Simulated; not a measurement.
# Se3, LDA with spin-orbit coupling: a self-consistent calculation at fixed positions

Program: an electronic-structure code (development build), plane waves with its own PAW datasets. The cell is a known structure type with other elements put in, at an estimated volume, with no exact symmetry. It was generated, and needn't be a real material.

## Input

Lengths are in Å, energies in eV and positions fractional. Keys for the starting density, mixing and convergence are left out.

```yaml
crystal:
  lattice:
    - [-0.02794437, 4.22913154, 0.00572719]
    - [3.72413631, -2.13951524, -0.00818786]
    - [-0.10933184, -0.00401024, -3.48551066]
  atoms:
    - { symbol: Se, position: [0.352302, 0.66359, 0.351552] }
    - { symbol: Se, position: [0.700067, 0.35389, 0.688229] }
    - { symbol: Se, position: [0.980116, 0.004421, 0.010893] }
kpoints:
  mp_grid: { grid: [5, 5, 5], shift: [0.0, 0.0, 0.5] }
magnetization:
  noncollinear: true
  spin_orbit: true
scf:
  occupations: { method: fermi_dirac }
hamiltonian:
  pseudopotentials: { kind: paw_fr }
  xc: lda
basis:
  ecutwfc: 420
```

## Result

- Free energy: -16149.5201 eV per cell, -5383.1734 eV per atom (its zero depends on the PAW datasets)
- Energy extrapolated to zero smearing: -16149.5023 eV per cell
- Valence electrons: 48
- k-points at the start of the run: 63
- Spin: spinor wavefunctions, with every site's spin moment under 0.01 μB

Electrons near each atom are the smooth valence density's integral over a sphere (radii in Å: Se 1.40). The spheres may overlap, only waves up to 11 Å⁻¹ are summed, and the values aren't ionic charges.

| Atom | Electrons |
|---|---|
| Se 1 | 14.96 |
| Se 2 | 14.96 |
| Se 3 | 14.97 |

Long-wave Fourier components of the smooth valence density, as its integral over the cell times exp(-iG·r), in electrons:

| h k l | d, Å | Re | Im |
|---|---|---|---|
| 0 1 0 | 3.708 | -1.50 | 0.41 |
| 1 -1 0 | 3.695 | 0.53 | 3.08 |
| 1 0 0 | 3.653 | 1.00 | 3.30 |
| 0 0 1 | 3.486 | 0.28 | 0.63 |
| 0 1 -1 | 2.579 | 1.10 | -0.21 |
| 1 -1 1 | 2.552 | 28.4 | -3.67 |
| 1 0 -1 | 2.543 | 28.7 | 1.09 |
| 1 -1 -1 | 2.520 | -0.87 | 1.93 |
| 0 1 1 | 2.503 | 28.1 | -4.30 |
| 1 0 1 | 2.500 | -0.49 | 3.49 |
| 1 -2 0 | 2.147 | 24.8 | 0.59 |
| 1 1 0 | 2.122 | 24.3 | -2.77 |
| 2 -1 0 | 2.114 | 23.8 | -2.20 |
| 0 2 0 | 1.854 | 1.97 | 0.18 |

This state isn't known to be the ground state.
